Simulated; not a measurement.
# Sc2Si4, a composed functional: a self-consistent calculation at fixed positions

Program: an electronic-structure code (development build), plane waves with its own PAW datasets. The cell is strained, with displaced atoms. It was generated, and needn't be a real material.

## Input

Lengths are in Å, energies in eV and positions fractional. Keys for the starting density, mixing and convergence are left out.

```yaml
crystal:
  lattice:
    - [5.509996, 3.357836, -0.001843]
    - [-1.738037, 3.187007, -0.03556]
    - [0.017857, -0.033184, 3.633641]
  atoms:
    - { symbol: Sc, position: [0.001935, 0.983466, 0.985273] }
    - { symbol: Sc, position: [0.499586, 0.47624, 0.995233] }
    - { symbol: Si, position: [0.172439, 0.483784, 0.517019] }
    - { symbol: Si, position: [0.661457, 0.967543, 0.495368] }
    - { symbol: Si, position: [0.352727, 0.965266, 0.504742] }
    - { symbol: Si, position: [0.815027, 0.486942, 0.516788] }
kpoints:
  mp_grid: { grid: [3, 5, 5], shift: [0.0, 0.0, 0.5] }
magnetization:
  spin_polarized: false
scf:
  occupations: { method: fermi_dirac }
  lower_state_search: "off"
hamiltonian:
  pseudopotentials: { kind: paw }
  xc: { exchange: r2scan, correlation: pbe }
basis:
  ecutwfc: 500
```

## Result

- Free energy: -6837.5937 eV per cell, -1139.5990 eV per atom (its zero depends on the PAW datasets)
- Energy extrapolated to zero smearing: -6837.5580 eV per cell
- Valence electrons: 38
- k-points at the start of the run: 38
- Spin: not polarised

Electrons near each atom are the smooth valence density's integral over a sphere (radii in Å: Sc 1.40, Si 1.40). The spheres may overlap, only waves up to 11 Å⁻¹ are summed, and the values aren't ionic charges.

| Atom | Electrons |
|---|---|
| Sc 1 | 9.75 |
| Sc 2 | 9.91 |
| Si 3 | 4.16 |
| Si 4 | 4.59 |
| Si 5 | 4.43 |
| Si 6 | 4.33 |

Long-wave Fourier components of the smooth valence density, as its integral over the cell times exp(-iG·r), in electrons:

| h k l | d, Å | Re | Im |
|---|---|---|---|
| 1 0 0 | 6.445 | -0.85 | 0.12 |
| 0 0 1 | 3.633 | 7.72 | 1.30 |
| 0 1 0 | 3.625 | -0.06 | 0.11 |
| 1 1 0 | 3.227 | 10.7 | 1.22 |
| 2 0 0 | 3.223 | 10.8 | -0.19 |
| 1 0 1 | 3.165 | 0.43 | 0.30 |
| 1 0 -1 | 3.165 | 0.29 | -0.78 |
| 1 -1 0 | 3.097 | 10.5 | -1.29 |
| 0 1 -1 | 2.592 | -0.01 | -0.67 |
| 0 1 1 | 2.541 | -0.05 | -0.24 |
| 2 1 0 | 2.468 | 0.38 | -0.33 |
| 1 1 -1 | 2.434 | 11.3 | 0.82 |
| 2 0 1 | 2.411 | 11.1 | 0.50 |
| 2 0 -1 | 2.411 | 11.1 | -0.64 |

This state isn't known to be the ground state.
